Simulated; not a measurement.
# S2O8Co2, a composed functional: a self-consistent calculation at fixed positions

Program: an electronic-structure code (development build), plane waves with its own PAW datasets. The cell is a slab in vacuum. It was generated, and needn't be a real material.

## Input

Lengths are in Å, energies in eV and positions fractional. Keys for the starting density, mixing and convergence are left out.

```yaml
crystal:
  lattice:
    - [4.831913, 0.0, 0.0]
    - [-0.02629, -6.711276, 0.0]
    - [0.0, 0.0, 19.131211]
  atoms:
    - { symbol: S, position: [0.963789, 0.241623, 0.038069], spin: 0.0 }
    - { symbol: S, position: [0.915154, 0.759347, 0.201502], spin: 0.0 }
    - { symbol: O, position: [0.685888, 0.256222, 0.06659], spin: 0.0 }
    - { symbol: O, position: [0.206401, 0.75151, 0.175261], spin: 0.0 }
    - { symbol: Co, position: [0.848741, 0.009781, 0.34749], spin: 3.0 }
    - { symbol: Co, position: [0.829165, 0.511705, 0.344239], spin: 3.0 }
    - { symbol: O, position: [0.743872, 0.258263, 0.412883], spin: 0.0 }
    - { symbol: O, position: [0.946099, 0.748029, 0.275835], spin: 0.0 }
    - { symbol: O, position: [0.08383, 0.058195, 0.065281], spin: 0.0 }
    - { symbol: O, position: [0.798044, 0.581748, 0.16917], spin: 0.0 }
    - { symbol: O, position: [0.803239, 0.9397, 0.178251], spin: 0.0 }
    - { symbol: O, position: [0.091907, 0.41999, 0.063141], spin: 0.0 }
kpoints:
  mp_grid: { grid: [4, 3, 1], shift: [0.5, 0.0, 0.0] }
magnetization:
  spin_polarized: true
scf:
  occupations: { method: fermi_dirac }
hamiltonian:
  pseudopotentials: { kind: paw }
  xc: { exchange: { rpbe: 0.11, rpw86: 0.89 }, correlation: pbesol }
basis:
  ecutwfc: 420
```

## Result

- Free energy: -16718.6835 eV per cell, -1393.2236 eV per atom (its zero depends on the PAW datasets)
- Energy extrapolated to zero smearing: -16718.5441 eV per cell
- Valence electrons: 94
- k-points at the start of the run: 6
- Spin: collinear
- Total spin moment of the cell: about 5.2 μB

Electrons near each atom are the smooth valence density's integral over a sphere (radii in Å: S 1.32, O 0.95, Co 1.39). The spheres may overlap, only waves up to 11 Å⁻¹ are summed, and the values aren't ionic charges. The spin moments are the program's own, from other spheres that don't overlap.

| Atom | Electrons | Spin moment, μB |
|---|---|---|
| S 1 | 9.17 | -0.02 |
| S 2 | 10.83 | -0.01 |
| O 3 | 5.81 | -0.17 |
| O 4 | 5.76 | 0.34 |
| Co 5 | 15.74 | 2.13 |
| Co 6 | 15.78 | 2.12 |
| O 7 | 5.34 | 0.31 |
| O 8 | 6.01 | 0.02 |
| O 9 | 5.79 | -0.13 |
| O 10 | 5.83 | 0.21 |
| O 11 | 5.96 | 0.10 |
| O 12 | 5.85 | -0.13 |

Long-wave Fourier components of the smooth valence density, as the integral over the cell of the density times exp(-iG·r), in electrons:

| h k l | d, Å | Re | Im |
|---|---|---|---|
| 0 0 1 | 19.131 | 7.03 | -66.6 |
| 0 0 2 | 9.566 | -12.1 | 4.52 |
| 0 1 0 | 6.711 | 0.62 | 0.22 |
| 0 0 3 | 6.377 | 21.8 | -22.0 |
| 0 1 1 | 6.333 | 11.5 | -4.12 |
| 0 1 -1 | 6.333 | -10.9 | -3.16 |
| 0 1 2 | 5.494 | 4.35 | -28.5 |
| 0 1 -2 | 5.494 | -4.78 | -27.6 |
| 1 0 0 | 4.832 | 39.2 | 39.3 |
| 0 0 4 | 4.783 | -23.3 | -18.8 |
| 1 0 1 | 4.685 | 34.9 | -44.3 |
| 1 0 -1 | 4.685 | -27.5 | 12.6 |
| 0 1 3 | 4.623 | -26.3 | -16.4 |
| 0 1 -3 | 4.623 | 24.9 | -16.6 |

This state isn't known to be the ground state.
